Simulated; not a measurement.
# KErS2, PBE: a self-consistent calculation at fixed positions

Program: an electronic-structure code (development build), plane waves with its own PAW datasets. The cell is strained, with displaced atoms. It was generated, and needn't be a real material.

## Input

Lengths are in Å, energies in eV and positions fractional. Keys for the starting density, mixing and convergence are left out.

```yaml
crystal:
  lattice:
    - [2.003873, 3.474377, 0.018678]
    - [-1.973704, 3.456958, 0.023394]
    - [-1.992369, 1.190843, 7.309173]
  atoms:
    - { symbol: K, position: [0.953467, 0.049302, 0.015434] }
    - { symbol: Er, position: [0.513987, 0.934111, 0.529793] }
    - { symbol: S, position: [0.174982, 0.570551, 0.698912] }
    - { symbol: S, position: [0.823638, 0.421217, 0.310709] }
kpoints:
  mp_grid: { grid: [5, 6, 3], shift: [0.5, 0.0, 0.0] }
magnetization:
  spin_polarized: true
scf:
  occupations: { method: fermi_dirac, width: 0.0329 }
hamiltonian:
  pseudopotentials: { kind: paw }
  xc: pbe
basis:
  ecutwfc: 420
```

## Result

- Free energy: -15435.7183 eV per cell, -3858.9296 eV per atom (its zero depends on the PAW datasets)
- Energy extrapolated to zero smearing: -15435.7182 eV per cell
- Valence electrons: 43
- k-points at the start of the run: 46
- Spin: collinear
- Total spin moment of the cell: about 3.0 μB

Electrons near each atom are the smooth valence density's integral over a sphere (radii in Å: K 1.40, Er 1.40, S 1.32). The spheres may overlap, only waves up to 11 Å⁻¹ are summed, and the values aren't ionic charges. The spin moments are the program's own, from other spheres that don't overlap.

| Atom | Electrons | Spin moment, μB |
|---|---|---|
| K 1 | 7.87 | 0.00 |
| Er 2 | 19.97 | 2.79 |
| S 3 | 5.51 | 0.04 |
| S 4 | 5.36 | 0.07 |

Long-wave Fourier components of the smooth valence density, as its integral over the cell times exp(-iG·r), in electrons:

| h k l | d, Å | Re | Im |
|---|---|---|---|
| 0 0 1 | 7.299 | -15.5 | 3.02 |
| 0 0 2 | 3.650 | 15.3 | -6.70 |
| 1 0 0 | 3.422 | -7.05 | 3.00 |
| 1 1 0 | 3.416 | -9.08 | -5.07 |
| 0 1 1 | 3.400 | -10.7 | -5.74 |
| 1 1 1 | 3.316 | 14.7 | 1.50 |
| 1 0 -1 | 3.298 | 14.0 | 3.37 |
| 0 1 0 | 3.271 | 13.6 | 4.34 |
| 1 0 1 | 2.932 | 22.0 | -2.95 |
| 0 1 2 | 2.921 | 23.6 | -1.99 |
| 1 1 -1 | 2.912 | 22.0 | 7.61 |
| 1 1 2 | 2.734 | -6.12 | -0.42 |
| 1 0 -2 | 2.711 | -7.82 | -1.58 |
| 0 1 -1 | 2.693 | -3.42 | -8.39 |

This state isn't known to be the ground state. An open f shell has many self-consistent states, and a run often ends in a higher one.
